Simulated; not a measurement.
# Pb3O8V2, r2SCAN +U: a self-consistent calculation at fixed positions

Program: an electronic-structure code (development build), plane waves with its own PAW datasets. The cell is strained, with displaced atoms. It was generated, and needn't be a real material.

## Input

Lengths are in Å, energies in eV and positions fractional. Keys for the starting density, mixing and convergence are left out.

```yaml
crystal:
  lattice:
    - [7.95709246, 0.01624604, -0.03224883]
    - [5.5361508, 5.42114981, -0.11086241]
    - [5.50807832, 2.14742478, 4.97344221]
  atoms:
    - { symbol: Pb, position: [0.00455899, 0.99854662, 0.99923303] }
    - { symbol: O, position: [0.34001149, 0.33077098, 0.34132617] }
    - { symbol: O, position: [0.67123428, 0.67179364, 0.65422483] }
    - { symbol: O, position: [0.28917741, 0.27684635, 0.74986411] }
    - { symbol: O, position: [0.73895161, 0.2719655, 0.29962645] }
    - { symbol: O, position: [0.25854347, 0.7644415, 0.2867748] }
    - { symbol: O, position: [0.7281413, 0.70587784, 0.24963363] }
    - { symbol: O, position: [0.71219277, 0.2412791, 0.74380965] }
    - { symbol: O, position: [0.26791594, 0.70379227, 0.70854314] }
    - { symbol: Pb, position: [0.20294396, 0.23242537, 0.18554201] }
    - { symbol: Pb, position: [0.78367163, 0.81525756, 0.79106978] }
    - { symbol: V, position: [0.41958182, 0.40581914, 0.41206035] }
    - { symbol: V, position: [0.58530176, 0.60031772, 0.58107353] }
kpoints:
  mp_grid: { grid: [4, 4, 4], shift: [0.0, 0.5, 0.5] }
magnetization:
  spin_polarized: false
scf:
  occupations: { method: methfessel_paxton, width: 0.1884 }
  lower_state_search: "off"
hamiltonian:
  pseudopotentials: { kind: paw }
  xc: r2scan
  hubbard:
    projectors: all-electron-ortho-atomic
    sites: [{ species: V, l: d, u: 3.81, j: 0.45 }]
basis:
  ecutwfc: 500
```

## Result

- Free energy: -46141.4944 eV per cell, -3549.3457 eV per atom (its zero depends on the PAW datasets)
- Energy extrapolated to zero smearing: -46141.4944 eV per cell
- Valence electrons: 116
- k-points at the start of the run: 32
- Spin: not polarised

Electrons near each atom are the smooth valence density's integral over a sphere (radii in Å: Pb 1.40, O 0.95, V 1.40). The spheres may overlap, only waves up to 11 Å⁻¹ are summed, and the values aren't ionic charges.

| Atom | Electrons |
|---|---|
| Pb 1 | 11.59 |
| O 2 | 5.83 |
| O 3 | 5.77 |
| O 4 | 5.71 |
| O 5 | 5.79 |
| O 6 | 5.64 |
| O 7 | 5.74 |
| O 8 | 5.64 |
| O 9 | 5.78 |
| Pb 10 | 11.63 |
| Pb 11 | 11.63 |
| V 12 | 15.47 |
| V 13 | 15.34 |

Eigenvalues of the Hubbard occupation matrices (for one spin):

- V 12 3d: 0.28 0.28 0.34 0.36 0.37
- V 13 3d: 0.28 0.28 0.34 0.36 0.37

Long-wave Fourier components of the smooth valence density, as its integral over the cell times exp(-iG·r), in electrons:

| h k l | d, Å | Re | Im |
|---|---|---|---|
| 1 1 1 | 6.997 | -5.58 | -0.01 |
| 0 0 1 | 5.030 | -11.5 | 0.32 |
| 1 0 0 | 5.028 | -12.7 | 0.39 |
| 0 1 0 | 5.009 | -10.6 | -0.66 |
| 1 1 0 | 4.738 | 7.11 | 3.06 |
| 1 0 1 | 4.691 | 9.50 | -3.08 |
| 0 1 1 | 4.501 | 8.46 | 0.29 |
| 2 1 1 | 3.764 | -6.89 | 0.24 |
| 1 2 1 | 3.648 | -7.60 | -2.59 |
| 1 1 2 | 3.643 | -8.59 | 1.25 |
| 2 2 2 | 3.498 | -18.2 | -0.57 |
| 2 2 1 | 3.325 | 32.6 | -3.60 |
| 2 1 2 | 3.299 | 30.7 | 1.28 |
| 1 2 2 | 3.162 | 31.8 | -0.85 |

This state isn't known to be the ground state.
